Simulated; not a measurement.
# LaZn, a composed functional: a self-consistent calculation at fixed positions

Program: an electronic-structure code (development build), plane waves with its own PAW datasets. The cell is a known structure type with other elements put in, at an estimated volume. It was generated, and needn't be a real material.

## Input

Lengths are in Å, energies in eV and positions fractional. Keys for the starting density, mixing and convergence are left out.

```yaml
crystal:
  lattice:
    - [3.704503, 0.0, 0.0]
    - [0.0, 3.704503, 0.0]
    - [0.0, 0.0, 3.704503]
  atoms:
    - { symbol: La, position: [0.5, 0.5, 0.5] }
    - { symbol: Zn, position: [0.0, 0.0, 0.0] }
kpoints:
  mp_grid: { grid: [5, 5, 5], shift: [0.5, 0.5, 0.5] }
magnetization:
  spin_polarized: false
scf:
  occupations: { method: fermi_dirac }
  lower_state_search: "off"
hamiltonian:
  pseudopotentials: { kind: paw }
  xc: { exchange: { pbe: 0.81, rpw86: 0.19 }, correlation: vwn5 }
basis:
  ecutwfc: 420
```

## Result

- Free energy: -9685.1761 eV per cell, -4842.5881 eV per atom (its zero depends on the PAW datasets)
- Energy extrapolated to zero smearing: -9685.1304 eV per cell
- Valence electrons: 23
- k-points at the start of the run: 10
- Spin: not polarised

Electrons near each atom are the smooth valence density's integral over a sphere (radii in Å: La 1.40, Zn 1.40). The spheres may overlap, only waves up to 11 Å⁻¹ are summed, and the values aren't ionic charges.

| Atom | Electrons |
|---|---|
| La 1 | 8.33 |
| Zn 2 | 11.33 |

Long-wave Fourier components of the smooth valence density, as its integral over the cell times exp(-iG·r), in electrons:

| h k l | d, Å | Re | Im |
|---|---|---|---|
| 0 0 1 | 3.704 | 3.98 | 0.00 |
| 0 1 0 | 3.704 | 3.98 | 0.00 |
| 1 0 0 | 3.704 | 3.98 | 0.00 |
| 0 1 1 | 2.619 | 10.9 | 0.00 |
| 0 1 -1 | 2.619 | 10.9 | 0.00 |
| 1 0 1 | 2.619 | 10.9 | 0.00 |
| 1 0 -1 | 2.619 | 10.9 | 0.00 |
| 1 1 0 | 2.619 | 10.9 | 0.00 |
| 1 -1 0 | 2.619 | 10.9 | 0.00 |
| 1 1 1 | 2.139 | 4.81 | 0.00 |
| 1 1 -1 | 2.139 | 4.81 | 0.00 |
| 1 -1 1 | 2.139 | 4.81 | 0.00 |
| 1 -1 -1 | 2.139 | 4.81 | 0.00 |
| 0 0 2 | 1.852 | 6.99 | 0.00 |

This state isn't known to be the ground state.
